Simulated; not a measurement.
# Cl2F2H2, PBEsol: a self-consistent calculation at fixed positions

Program: an electronic-structure code (development build), plane waves with its own PAW datasets. The cell is a known structure type with other elements put in, at an estimated volume. It was generated, and needn't be a real material.

## Input

Lengths are in Å, energies in eV and positions fractional. Keys for the starting density, mixing and convergence are left out.

```yaml
crystal:
  lattice:
    - [3.712772, 0.0, 0.0]
    - [0.0, 3.712772, 0.0]
    - [0.0, 0.0, 6.094065]
  atoms:
    - { symbol: Cl, position: [0.25, 0.25, 0.6491] }
    - { symbol: Cl, position: [0.75, 0.75, 0.3509] }
    - { symbol: F, position: [0.75, 0.25, 0.0] }
    - { symbol: F, position: [0.25, 0.75, 0.0] }
    - { symbol: H, position: [0.25, 0.25, 0.20445] }
    - { symbol: H, position: [0.75, 0.75, 0.79555] }
kpoints:
  mp_grid: { grid: [5, 5, 3], shift: [0.5, 0.5, 0.0] }
magnetization:
  spin_polarized: false
scf:
  occupations: { method: fermi_dirac }
  lower_state_search: "off"
hamiltonian:
  pseudopotentials: { kind: paw }
  xc: pbesol
basis:
  ecutwfc: 420
```

## Result

- Free energy: -3743.7230 eV per cell, -623.9538 eV per atom (its zero depends on the PAW datasets)
- Energy extrapolated to zero smearing: -3743.5835 eV per cell
- Valence electrons: 30
- k-points at the start of the run: 12
- Spin: not polarised

Electrons near each atom are the smooth valence density's integral over a sphere (radii in Å: Cl 1.28, F 0.96, H 0.66). The spheres may overlap, only waves up to 11 Å⁻¹ are summed, and the values aren't ionic charges.

| Atom | Electrons |
|---|---|
| Cl 1 | 5.83 |
| Cl 2 | 5.83 |
| F 3 | 6.44 |
| F 4 | 6.44 |
| H 5 | 0.24 |
| H 6 | 0.24 |

Long-wave Fourier components of the smooth valence density, as its integral over the cell times exp(-iG·r), in electrons:

| h k l | d, Å | Re | Im |
|---|---|---|---|
| 0 0 1 | 6.094 | 6.78 | 0.00 |
| 0 1 1 | 3.171 | 5.10 | 0.00 |
| 0 1 -1 | 3.171 | -5.10 | 0.00 |
| 1 0 1 | 3.171 | 5.10 | 0.00 |
| 1 0 -1 | 3.171 | -5.10 | 0.00 |
| 0 0 2 | 3.047 | 8.32 | 0.00 |
| 1 1 0 | 2.625 | 3.99 | 0.00 |
| 1 -1 0 | 2.625 | -3.99 | 0.00 |
| 1 1 1 | 2.411 | 11.9 | 0.00 |
| 1 1 -1 | 2.411 | 11.9 | 0.00 |
| 1 -1 1 | 2.411 | -11.9 | 0.00 |
| 1 -1 -1 | 2.411 | -11.9 | 0.00 |
| 0 1 2 | 2.355 | -4.44 | 0.00 |
| 0 1 -2 | 2.355 | 4.44 | 0.00 |

This state isn't known to be the ground state.
